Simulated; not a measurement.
# Zn2Sb2Pt, a composed functional: a self-consistent calculation at fixed positions

Program: an electronic-structure code (development build), plane waves with its own PAW datasets. The cell is a crystal's, with a point defect. It was generated, and needn't be a real material.

## Input

Lengths are in Å, energies in eV and positions fractional. Keys for the starting density, mixing and convergence are left out.

```yaml
crystal:
  lattice:
    - [4.324503, 0.000818, 7.6e-05]
    - [-2.161543, 3.697185, 0.009584]
    - [0.000128, 0.018713, 7.189772]
  atoms:
    - { symbol: Zn, position: [0.330462, 0.67974, 0.258326] }
    - { symbol: Sb, position: [0.668071, 0.337223, 0.735963] }
    - { symbol: Pt, position: [0.000135, 0.001257, 0.004119] }
    - { symbol: Sb, position: [0.326729, 0.656075, 0.628007] }
    - { symbol: Zn, position: [0.652193, 0.323712, 0.366177] }
kpoints:
  mp_grid: { grid: [3, 3, 2], shift: [0, 0, 0] }
magnetization:
  spin_polarized: false
scf:
  occupations: { method: cold, width: 0.0335 }
hamiltonian:
  pseudopotentials: { kind: paw }
  xc:
    exchange: hjs_pbesol
    correlation: pbesol
    exx: { coeff: 0.286, omega: 0.156 }
basis:
  ecutwfc: 420
```

## Result

The hybrid ran on the mesh above. Its free energy and density were then corrected to a 5×5×3 mesh, by adding the change that a PBEsol run showed between the two meshes.

- Free energy: -31883.0237 eV per cell, -6376.6047 eV per atom (its zero depends on the PAW datasets)
- Valence electrons: 72
- k-points at the start of the run: 10
- Spin: not polarised

Electrons near each atom are the smooth valence density's integral over a sphere (radii in Å: Zn 1.40, Sb 1.40, Pt 1.40). The spheres may overlap, only waves up to 11 Å⁻¹ are summed, and the values aren't ionic charges.

| Atom | Electrons |
|---|---|
| Zn 1 | 11.13 |
| Sb 2 | 13.33 |
| Pt 3 | 16.70 |
| Sb 4 | 13.38 |
| Zn 5 | 11.19 |

Long-wave Fourier components of the smooth valence density, as its integral over the cell times exp(-iG·r), in electrons:

| h k l | d, Å | Re | Im |
|---|---|---|---|
| 0 0 1 | 7.190 | -1.94 | 3.10 |
| 1 0 0 | 3.734 | -6.89 | -0.70 |
| 1 -1 0 | 3.732 | -6.95 | -0.52 |
| 0 1 0 | 3.698 | -6.36 | -0.26 |
| 0 0 2 | 3.595 | -7.83 | -2.33 |
| 1 0 1 | 3.317 | 14.5 | 0.62 |
| 1 -1 -1 | 3.316 | 14.9 | -0.25 |
| 1 0 -1 | 3.310 | 23.5 | 0.83 |
| 1 -1 1 | 3.309 | 22.2 | -0.14 |
| 0 1 1 | 3.295 | 23.2 | -2.40 |
| 0 1 -1 | 3.281 | 14.3 | 2.34 |
| 1 0 2 | 2.593 | 6.21 | -1.34 |
| 1 -1 -2 | 2.593 | 6.36 | 1.15 |
| 1 0 -2 | 2.586 | 28.5 | 0.62 |

This state isn't known to be the ground state.
